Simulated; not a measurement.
# VK3O8C, r2SCAN: a self-consistent calculation at fixed positions

Program: an electronic-structure code (development build), plane waves with its own PAW datasets. The cell matches entry 7121125 of the Crystallography Open Database, at 1.000 times its volume per atom.

## Input

Lengths are in Å, energies in eV and positions fractional. Keys for the starting density, mixing and convergence are left out.

```yaml
crystal:
  lattice:
    - [4.5, 4.6485, 0.0]
    - [4.5, -4.6485, 0.0]
    - [3.0415, 0.0, -4.70324]
  atoms:
    - { symbol: V, position: [0.41528, 0.41528, 0.79619] }
    - { symbol: K, position: [0.0055, 0.0055, 0.7153] }
    - { symbol: K, position: [0.77035, 0.33365, 0.15714] }
    - { symbol: K, position: [0.33365, 0.77035, 0.15714] }
    - { symbol: O, position: [0.3083, 0.3083, 0.1407] }
    - { symbol: O, position: [0.6639, 0.6639, 0.7278] }
    - { symbol: O, position: [0.6616, 0.6616, 0.3377] }
    - { symbol: O, position: [0.9232, 0.9232, 0.304] }
    - { symbol: O, position: [0.4437, 0.1649, 0.7023] }
    - { symbol: O, position: [0.1649, 0.4437, 0.7023] }
    - { symbol: O, position: [0.6468, 0.232, 0.7336] }
    - { symbol: O, position: [0.232, 0.6468, 0.7336] }
    - { symbol: C, position: [0.7554, 0.7554, 0.446] }
kpoints:
  mp_grid: { grid: [3, 3, 4], shift: [0.5, 0.5, 0.0] }
magnetization:
  spin_polarized: false
scf:
  occupations: { method: gaussian, width: 0.0181 }
  lower_state_search: "off"
hamiltonian:
  pseudopotentials: { kind: paw }
  xc: r2scan
basis:
  ecutwfc: 500
```

## Result

- Free energy: -12347.5289 eV per cell, -949.8099 eV per atom (its zero depends on the PAW datasets)
- Energy extrapolated to zero smearing: -12347.5289 eV per cell
- Valence electrons: 92
- k-points at the start of the run: 14
- Spin: not polarised

Electrons near each atom are the smooth valence density's integral over a sphere (radii in Å: V 1.40, K 1.40, O 0.95, C 1.06). The spheres may overlap, only waves up to 11 Å⁻¹ are summed, and the values aren't ionic charges.

| Atom | Electrons |
|---|---|
| V 1 | 14.20 |
| K 2 | 7.82 |
| K 3 | 7.85 |
| K 4 | 7.85 |
| O 5 | 5.72 |
| O 6 | 5.94 |
| O 7 | 6.00 |
| O 8 | 5.98 |
| O 9 | 5.72 |
| O 10 | 5.72 |
| O 11 | 5.70 |
| O 12 | 5.70 |
| C 13 | 5.93 |

Long-wave Fourier components of the smooth valence density, as the integral over the cell of the density times exp(-iG·r), in electrons:

| h k l | d, Å | Re | Im |
|---|---|---|---|
| 0 1 0 | 5.864 | -12.8 | -2.58 |
| 1 0 0 | 5.864 | -12.8 | -2.58 |
| 0 1 1 | 4.782 | 6.41 | -16.8 |
| 1 0 1 | 4.782 | 6.41 | -16.8 |
| 0 0 1 | 4.703 | 0.11 | 16.4 |
| 1 -1 0 | 4.649 | 18.1 | 0.00 |
| 1 1 1 | 4.298 | -12.5 | 1.99 |
| 1 1 0 | 3.779 | 11.7 | 12.2 |
| 1 -1 1 | 3.306 | -6.72 | 4.24 |
| 1 -1 -1 | 3.306 | -6.72 | -4.24 |
| 0 2 1 | 3.156 | 7.32 | 21.1 |
| 2 0 1 | 3.156 | 7.32 | 21.1 |
| 0 1 -1 | 3.088 | -13.9 | 0.04 |
| 1 0 -1 | 3.088 | -13.9 | 0.04 |

This state isn't known to be the ground state.
